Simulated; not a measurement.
# CoCrF6, PBE +U: a self-consistent calculation at fixed positions

Program: an electronic-structure code (development build), plane waves with its own PAW datasets. The cell is a known structure type with other elements put in, at an estimated volume. It was generated, and needn't be a real material.

## Input

Lengths are in Å, energies in eV and positions fractional. Keys for the starting density, mixing and convergence are left out.

```yaml
crystal:
  lattice:
    - [0.0, 5.50142383, 0.0]
    - [5.50142383, 0.0, 0.0]
    - [2.75071242, 2.75071242, -4.19691873]
  atoms:
    - { symbol: Co, position: [0.0, 0.0, 0.0] }
    - { symbol: Cr, position: [0.5, 0.5, 0.0] }
    - { symbol: F, position: [0.244, 0.244, 0.0] }
    - { symbol: F, position: [0.244, 0.756, 0.0] }
    - { symbol: F, position: [0.756, 0.756, 0.0] }
    - { symbol: F, position: [0.756, 0.244, 0.0] }
    - { symbol: F, position: [0.216, 0.216, 0.568] }
    - { symbol: F, position: [0.784, 0.784, 0.432] }
kpoints:
  mp_grid: { grid: [4, 4, 4], shift: [0.0, 0.0, 0.0] }
magnetization:
  spin_polarized: true
scf:
  occupations: { method: fermi_dirac }
hamiltonian:
  pseudopotentials: { kind: paw }
  xc: pbe
  hubbard:
    projectors: all-electron-ortho-atomic
    sites:
      - { species: Co, l: d, u_eff: 3.8 }
      - { species: Cr, l: d, u_eff: 6.19 }
    double_counting: amf
basis:
  ecutwfc: 420
```

## Result

- Free energy: -13358.6709 eV per cell, -1669.8339 eV per atom (its zero depends on the PAW datasets)
- Energy extrapolated to zero smearing: -13358.6708 eV per cell
- Valence electrons: 73
- k-points at the start of the run: 36 (the crystal's symmetry wasn't imposed)
- Spin: collinear
- Total spin moment of the cell: about 1.0 μB

Electrons near each atom are the smooth valence density's integral over a sphere (radii in Å: Co 1.39, Cr 1.40, F 0.96). The spheres may overlap, only waves up to 11 Å⁻¹ are summed, and the values aren't ionic charges. The spin moments are the program's own, from other spheres that don't overlap.

| Atom | Electrons | Spin moment, μB |
|---|---|---|
| Co 1 | 17.57 | 0.01 |
| Cr 2 | 12.93 | 0.71 |
| F 3 | 6.72 | 0.04 |
| F 4 | 6.72 | 0.03 |
| F 5 | 6.72 | 0.04 |
| F 6 | 6.72 | 0.03 |
| F 7 | 6.69 | 0.01 |
| F 8 | 6.69 | 0.01 |

Long-wave Fourier components of the smooth valence density, as its integral over the cell times exp(-iG·r), in electrons:

| h k l | d, Å | Re | Im |
|---|---|---|---|
| 0 1 1 | 4.601 | 6.90 | 0.00 |
| 1 0 1 | 4.601 | 6.89 | 0.00 |
| 0 1 0 | 4.601 | 6.90 | 0.00 |
| 1 0 0 | 4.601 | 6.90 | 0.00 |
| 0 0 1 | 4.197 | 38.0 | 0.00 |
| 1 -1 0 | 3.890 | 36.0 | 0.00 |
| 1 1 1 | 3.890 | 36.0 | 0.00 |
| 1 1 2 | 2.853 | 11.0 | 0.00 |
| 1 -1 1 | 2.853 | 11.0 | 0.00 |
| 1 -1 -1 | 2.853 | 11.0 | 0.00 |
| 1 1 0 | 2.853 | 11.0 | 0.00 |
| 0 2 1 | 2.751 | 9.80 | 0.00 |
| 2 0 1 | 2.751 | 9.86 | 0.00 |
| 0 1 2 | 2.494 | -2.17 | 0.00 |

This state isn't known to be the ground state.
